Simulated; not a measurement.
# C3AlOSH9, r2SCAN: a self-consistent calculation at fixed positions

Program: an electronic-structure code (development build), plane waves with its own PAW datasets. The system is an isolated atom, molecule or cluster in a periodic box.

## Input

Lengths are in Å, energies in eV and positions fractional. Keys for the starting density, mixing and convergence are left out.

```yaml
crystal:
  lattice:
    - [12.512945, 0.0, 0.0]
    - [0.0, 14.293097, 0.0]
    - [0.0, 0.0, 12.808507]
  atoms:
    - { symbol: C, position: [0.427313583, 0.635543553, 0.415556735] }
    - { symbol: Al, position: [0.462155033, 0.529254827, 0.5135662] }
    - { symbol: O, position: [0.46635285, 0.548473744, 0.658389292] }
    - { symbol: C, position: [0.493362634, 0.406789987, 0.44825357] }
    - { symbol: C, position: [0.616110975, 0.390043602, 0.452688735] }
    - { symbol: S, position: [0.65613508, 0.350761737, 0.581220841] }
    - { symbol: H, position: [0.455138619, 0.621551392, 0.33593008] }
    - { symbol: H, position: [0.46033995, 0.698962192, 0.443315766] }
    - { symbol: H, position: [0.34386492, 0.647168631, 0.417692557] }
    - { symbol: H, position: [0.504132559, 0.606917042, 0.66406992] }
    - { symbol: H, position: [0.469197947, 0.407980599, 0.370022181] }
    - { symbol: H, position: [0.450643892, 0.35441343, 0.49428611] }
    - { symbol: H, position: [0.62760823, 0.333475649, 0.392878088] }
    - { symbol: H, position: [0.656048657, 0.448503583, 0.431238098] }
    - { symbol: H, position: [0.562006153, 0.301037808, 0.607777603] }
kpoints:
  mp_grid: { grid: [1, 1, 1], shift: [0.0, 0.0, 0.0] }
magnetization:
  spin_polarized: false
scf:
  occupations: { method: fixed }
  lower_state_search: "off"
hamiltonian:
  pseudopotentials: { kind: paw }
  xc: r2scan
basis:
  ecutwfc: 500
```

## Result

- Free energy: -2914.0437 eV per cell, -194.2696 eV per atom (its zero depends on the PAW datasets)
- Valence electrons: 36
- k-points at the start of the run: 1
- Spin: not polarised

Electrons near each atom are the smooth valence density's integral over a sphere (radii in Å: C 1.06, Al 1.40, O 0.95, S 1.32, H 0.66). The spheres may overlap, only waves up to 11 Å⁻¹ are summed, and the values aren't ionic charges.

| Atom | Electrons |
|---|---|
| C 1 | 4.52 |
| Al 2 | 2.58 |
| O 3 | 5.84 |
| C 4 | 4.52 |
| C 5 | 4.55 |
| S 6 | 5.60 |
| H 7 | 0.86 |
| H 8 | 0.91 |
| H 9 | 0.91 |
| H 10 | 1.07 |
| H 11 | 0.93 |
| H 12 | 0.87 |
| H 13 | 0.85 |
| H 14 | 0.99 |
| H 15 | 0.70 |

Long-wave Fourier components of the smooth valence density, as its integral over the cell times exp(-iG·r), in electrons:

| h k l | d, Å | Re | Im |
|---|---|---|---|
| 0 1 0 | 14.293 | -26.2 | -4.53 |
| 0 0 1 | 12.809 | -28.4 | 1.82 |
| 1 0 0 | 12.513 | -29.2 | 3.68 |
| 0 1 1 | 9.539 | 21.3 | 2.83 |
| 0 1 -1 | 9.539 | 19.2 | 7.06 |
| 1 1 0 | 9.415 | 30.7 | 0.11 |
| 1 -1 0 | 9.415 | 12.8 | -3.68 |
| 1 0 1 | 8.951 | 21.0 | -5.08 |
| 1 0 -1 | 8.951 | 24.4 | -2.23 |
| 1 1 1 | 7.586 | -23.7 | 1.66 |
| 1 1 -1 | 7.586 | -24.3 | -2.92 |
| 1 -1 1 | 7.586 | -8.68 | 6.31 |
| 1 -1 -1 | 7.586 | -9.67 | 3.07 |
| 0 2 0 | 7.146 | 5.82 | 4.61 |

This state isn't known to be the ground state.
